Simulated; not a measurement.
# ThN, a composed functional: a self-consistent calculation at fixed positions

Program: an electronic-structure code (development build), plane waves with its own PAW datasets. The cell matches entry 1537672 of the Crystallography Open Database, at 1.021 times its volume per atom.

## Input

Lengths are in Å, energies in eV and positions fractional. Keys for the starting density, mixing and convergence are left out.

```yaml
crystal:
  lattice:
    - [0.0, 2.597494, 2.597494]
    - [2.597494, 0.0, 2.597494]
    - [2.597494, 2.597494, 0.0]
  atoms:
    - { symbol: Th, position: [0.5, 0.5, 0.5] }
    - { symbol: "N", position: [0.0, 0.0, 0.0] }
kpoints:
  mp_grid: { grid: [6, 6, 6], shift: [0.0, 0.0, 0.0] }
magnetization:
  spin_polarized: false
scf:
  occupations: { method: fermi_dirac }
  lower_state_search: "off"
hamiltonian:
  pseudopotentials: { kind: paw }
  xc: { exchange: r2scan, correlation: pbe }
basis:
  ecutwfc: 500
```

## Result

- Free energy: -13630.8979 eV per cell, -6815.4489 eV per atom (its zero depends on the PAW datasets)
- Energy extrapolated to zero smearing: -13630.8907 eV per cell
- Valence electrons: 17
- k-points at the start of the run: 16
- Spin: not polarised

Electrons near each atom are the smooth valence density's integral over a sphere (radii in Å: Th 1.40, N 1.02). The spheres may overlap, only waves up to 11 Å⁻¹ are summed, and the values aren't ionic charges.

| Atom | Electrons |
|---|---|
| Th 1 | 8.60 |
| N 2 | 4.88 |

Long-wave Fourier components of the smooth valence density, as its integral over the cell times exp(-iG·r), in electrons:

| h k l | d, Å | Re | Im |
|---|---|---|---|
| 0 0 1 | 2.999 | -0.31 | 0.00 |
| 0 1 0 | 2.999 | -0.31 | 0.00 |
| 1 0 0 | 2.999 | -0.31 | 0.00 |
| 1 1 1 | 2.999 | -0.31 | 0.00 |
| 0 1 1 | 2.598 | 5.79 | 0.00 |
| 1 0 1 | 2.598 | 5.79 | 0.00 |
| 1 1 0 | 2.598 | 5.79 | 0.00 |
| 0 1 -1 | 1.837 | 2.27 | 0.00 |
| 1 0 -1 | 1.837 | 2.27 | 0.00 |
| 1 1 2 | 1.837 | 2.27 | 0.00 |
| 1 2 1 | 1.837 | 2.27 | 0.00 |
| 1 -1 0 | 1.837 | 2.27 | 0.00 |
| 2 1 1 | 1.837 | 2.27 | 0.00 |
| 0 1 2 | 1.566 | 1.16 | 0.00 |

This state isn't known to be the ground state.
